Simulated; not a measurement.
# PSn, PBE: a self-consistent calculation at fixed positions

Program: an electronic-structure code (development build), plane waves with its own PAW datasets. The cell is a known structure type with other elements put in, then strained and with its atoms displaced. It was generated, and needn't be a real material.

## Input

Lengths are in Å, energies in eV and positions fractional. Keys for the starting density, mixing and convergence are left out.

```yaml
crystal:
  lattice:
    - [0.009995, 2.647933, 2.751987]
    - [2.791347, -0.045163, 2.807145]
    - [2.723959, 2.635703, 0.022225]
  atoms:
    - { symbol: P, position: [0.247004, 0.249512, 0.256574] }
    - { symbol: Sn, position: [0.98638, 0.971379, 0.012877] }
kpoints:
  mp_grid: { grid: [6, 6, 6], shift: [0.0, 0.0, 0.0] }
magnetization:
  spin_polarized: false
scf:
  occupations: { method: fermi_dirac }
  lower_state_search: "off"
hamiltonian:
  pseudopotentials: { kind: paw }
  xc: pbe
basis:
  ecutwfc: 420
```

## Result

- Free energy: -6778.0810 eV per cell, -3389.0405 eV per atom (its zero depends on the PAW datasets)
- Energy extrapolated to zero smearing: -6778.0608 eV per cell
- Valence electrons: 19
- k-points at the start of the run: 112
- Spin: not polarised

Electrons near each atom are the smooth valence density's integral over a sphere (radii in Å: P 1.39, Sn 1.40). The spheres may overlap, only waves up to 11 Å⁻¹ are summed, and the values aren't ionic charges.

| Atom | Electrons |
|---|---|
| P 1 | 5.06 |
| Sn 2 | 12.75 |

Long-wave Fourier components of the smooth valence density, as its integral over the cell times exp(-iG·r), in electrons:

| h k l | d, Å | Re | Im |
|---|---|---|---|
| 0 1 0 | 3.213 | 8.47 | -0.54 |
| 1 1 1 | 3.142 | 8.35 | 3.54 |
| 1 0 0 | 3.130 | 8.44 | -1.27 |
| 0 0 1 | 3.110 | 8.28 | -2.64 |
| 1 1 0 | 2.768 | 5.83 | 1.96 |
| 0 1 1 | 2.751 | 6.04 | 0.80 |
| 1 0 1 | 2.664 | 5.96 | 0.07 |
| 1 2 1 | 1.979 | 5.15 | 1.84 |
| 1 -1 0 | 1.934 | 5.21 | -0.47 |
| 0 1 -1 | 1.931 | 5.05 | 1.29 |
| 1 0 -1 | 1.925 | 5.12 | 0.83 |
| 2 1 1 | 1.908 | 4.93 | 1.31 |
| 1 1 2 | 1.894 | 5.00 | 0.49 |
| 1 2 0 | 1.684 | 3.61 | 1.65 |

This state isn't known to be the ground state.
